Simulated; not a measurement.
# Pr8Co8Al4C4, PBE: a self-consistent calculation at fixed positions

Program: an electronic-structure code (development build), plane waves with its own PAW datasets. The cell is strained, with displaced atoms. It was generated, and needn't be a real material.

## Input

Lengths are in Å, energies in eV and positions fractional. Keys for the starting density, mixing and convergence are left out.

```yaml
crystal:
  lattice:
    - [-1.969293, 9.196515, 4.075845]
    - [6.386349, -3.200055, 4.578334]
    - [1.997852, 3.219338, -4.381617]
  atoms:
    - { symbol: Pr, position: [0.092443, 0.344311, 0.044919] }
    - { symbol: Pr, position: [0.094088, 0.845875, 0.560942] }
    - { symbol: Pr, position: [0.600354, 0.845356, 0.066559] }
    - { symbol: Pr, position: [0.589888, 0.348327, 0.560984] }
    - { symbol: Pr, position: [0.406922, 0.658938, 0.446429] }
    - { symbol: Pr, position: [0.40502, 0.157494, 0.949393] }
    - { symbol: Pr, position: [0.901236, 0.149458, 0.440248] }
    - { symbol: Pr, position: [0.904786, 0.65499, 0.939275] }
    - { symbol: Co, position: [0.142801, 0.495998, 0.639514] }
    - { symbol: Co, position: [0.14603, 0.997581, 0.149185] }
    - { symbol: Co, position: [0.640291, 0.998659, 0.64769] }
    - { symbol: Co, position: [0.646972, 0.505036, 0.151295] }
    - { symbol: Co, position: [0.347931, 0.500103, 0.849222] }
    - { symbol: Co, position: [0.352429, 0.99522, 0.348143] }
    - { symbol: Co, position: [0.856503, 0.997445, 0.849631] }
    - { symbol: Co, position: [0.851979, 0.498639, 0.347258] }
    - { symbol: Al, position: [0.244279, 0.250189, 0.500319] }
    - { symbol: Al, position: [0.245319, 0.747315, 0.997617] }
    - { symbol: Al, position: [0.746838, 0.749055, 0.497607] }
    - { symbol: Al, position: [0.751481, 0.255484, 0.004072] }
    - { symbol: C, position: [0.998421, 0.997324, 0.001878] }
    - { symbol: C, position: [0.999903, 0.501302, 0.494328] }
    - { symbol: C, position: [0.498022, 0.50134, 0.9972] }
    - { symbol: C, position: [0.500307, 0.99629, 0.497403] }
kpoints:
  mp_grid: { grid: [2, 3, 4], shift: [0.5, 0.5, 0.0] }
magnetization:
  spin_polarized: false
scf:
  occupations: { method: gaussian, width: 0.1531 }
  lower_state_search: "off"
hamiltonian:
  pseudopotentials: { kind: paw }
  xc: pbe
basis:
  ecutwfc: 420
```

## Result

- Free energy: -99642.3868 eV per cell, -4151.7661 eV per atom (its zero depends on the PAW datasets)
- Energy extrapolated to zero smearing: -99641.5808 eV per cell
- Valence electrons: 268
- k-points at the start of the run: 12
- Spin: not polarised

Electrons near each atom are the smooth valence density's integral over a sphere (radii in Å: Pr 1.40, Co 1.39, Al 1.40, C 1.06). The spheres may overlap, only waves up to 11 Å⁻¹ are summed, and the values aren't ionic charges.

| Atom | Electrons |
|---|---|
| Pr 1 | 10.41 |
| Pr 2 | 10.42 |
| Pr 3 | 10.43 |
| Pr 4 | 10.42 |
| Pr 5 | 10.42 |
| Pr 6 | 10.40 |
| Pr 7 | 10.41 |
| Pr 8 | 10.42 |
| Co 9 | 17.14 |
| Co 10 | 17.09 |
| Co 11 | 17.15 |
| Co 12 | 17.07 |
| Co 13 | 17.06 |
| Co 14 | 17.04 |
| Co 15 | 17.10 |
| Co 16 | 17.10 |
| Al 17 | 2.28 |
| Al 18 | 2.28 |
| Al 19 | 2.28 |
| Al 20 | 2.26 |
| C 21 | 3.89 |
| C 22 | 3.88 |
| C 23 | 3.81 |
| C 24 | 3.92 |

Long-wave Fourier components of the smooth valence density, as its integral over the cell times exp(-iG·r), in electrons:

| h k l | d, Å | Re | Im |
|---|---|---|---|
| 1 0 0 | 9.866 | 0.61 | -0.02 |
| 0 1 0 | 7.692 | 0.18 | 1.66 |
| 1 -1 0 | 6.921 | 0.63 | 0.25 |
| 1 1 0 | 5.465 | -1.06 | -0.76 |
| 0 0 1 | 5.404 | -0.52 | -0.68 |
| 0 1 -1 | 5.355 | -0.97 | 0.26 |
| 1 -1 1 | 5.173 | -0.97 | -0.60 |
| 2 0 0 | 4.933 | 2.25 | -0.63 |
| 1 0 1 | 4.820 | 2.46 | 1.22 |
| 2 -1 0 | 4.694 | 1.03 | 1.03 |
| 1 0 -1 | 4.663 | -0.11 | -0.72 |
| 1 1 -1 | 4.347 | 86.0 | 0.46 |
| 2 -1 1 | 4.069 | -0.01 | 3.24 |
| 1 -2 0 | 3.914 | -0.64 | -0.67 |

This state isn't known to be the ground state.
